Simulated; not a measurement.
# Pr2Ag4, PBE +U: a self-consistent calculation at fixed positions

Program: an electronic-structure code (development build), plane waves with its own PAW datasets. The cell matches entry 1509705 of the Crystallography Open Database, at 0.996 times its volume per atom.

## Input

Lengths are in Å, energies in eV and positions fractional. Keys for the starting density, mixing and convergence are left out.

```yaml
crystal:
  lattice:
    - [2.38497317, 4.13089135, 0.0]
    - [7.15491951, -4.13089135, 0.0]
    - [0.0, 0.0, 6.85686027]
  atoms:
    - { symbol: Pr, position: [0.0, 0.0, 0.0] }
    - { symbol: Pr, position: [0.5, 0.5, 0.0] }
    - { symbol: Ag, position: [0.0, 0.3333, 0.5] }
    - { symbol: Ag, position: [0.5, 0.8333, 0.5] }
    - { symbol: Ag, position: [0.49995, 0.16665, 0.5] }
    - { symbol: Ag, position: [0.99995, 0.66665, 0.5] }
kpoints:
  mp_grid: { grid: [4, 2, 3], shift: [0.5, 0.0, 0.5] }
magnetization:
  spin_polarized: true
scf:
  occupations: { method: fermi_dirac }
hamiltonian:
  pseudopotentials: { kind: paw }
  xc: pbe
  hubbard:
    projectors: all-electron-ortho-atomic
    sites: [{ species: Pr, l: f, u_eff: 6.21 }]
basis:
  ecutwfc: 420
```

## Result

- Free energy: -44226.4851 eV per cell, -7371.0809 eV per atom (its zero depends on the PAW datasets)
- Energy extrapolated to zero smearing: -44226.4342 eV per cell
- Valence electrons: 102
- k-points at the start of the run: 12 (the crystal's symmetry wasn't imposed)
- Spin: collinear
- Total spin moment of the cell: about 6.3 μB

Electrons near each atom are the smooth valence density's integral over a sphere (radii in Å: Pr 1.40, Ag 1.40). The spheres may overlap, only waves up to 11 Å⁻¹ are summed, and the values aren't ionic charges. The spin moments are the program's own, from other spheres that don't overlap.

| Atom | Electrons | Spin moment, μB |
|---|---|---|
| Pr 1 | 10.45 | 3.07 |
| Pr 2 | 10.45 | 3.07 |
| Ag 3 | 17.94 | 0.00 |
| Ag 4 | 17.94 | 0.00 |
| Ag 5 | 17.94 | 0.00 |
| Ag 6 | 17.94 | 0.00 |

Long-wave Fourier components of the smooth valence density, as its integral over the cell times exp(-iG·r), in electrons:

| h k l | d, Å | Re | Im |
|---|---|---|---|
| 0 0 1 | 6.857 | -48.7 | 0.00 |
| 0 2 0 | 4.131 | -14.3 | -0.01 |
| 1 1 0 | 4.131 | -14.3 | -0.01 |
| 1 -1 0 | 4.131 | -14.3 | 0.00 |
| 0 2 1 | 3.538 | 42.1 | 0.01 |
| 0 2 -1 | 3.538 | 42.1 | 0.01 |
| 1 1 1 | 3.538 | 42.1 | 0.01 |
| 1 1 -1 | 3.538 | 42.1 | 0.01 |
| 1 -1 1 | 3.538 | 42.1 | 0.00 |
| 1 -1 -1 | 3.538 | 42.1 | 0.00 |
| 0 0 2 | 3.428 | 68.7 | 0.00 |
| 0 2 2 | 2.638 | -12.8 | -0.01 |
| 0 2 -2 | 2.638 | -12.8 | -0.01 |
| 1 1 2 | 2.638 | -12.8 | -0.01 |

This state isn't known to be the ground state. An open f shell has many self-consistent states, and a run often ends in a higher one.
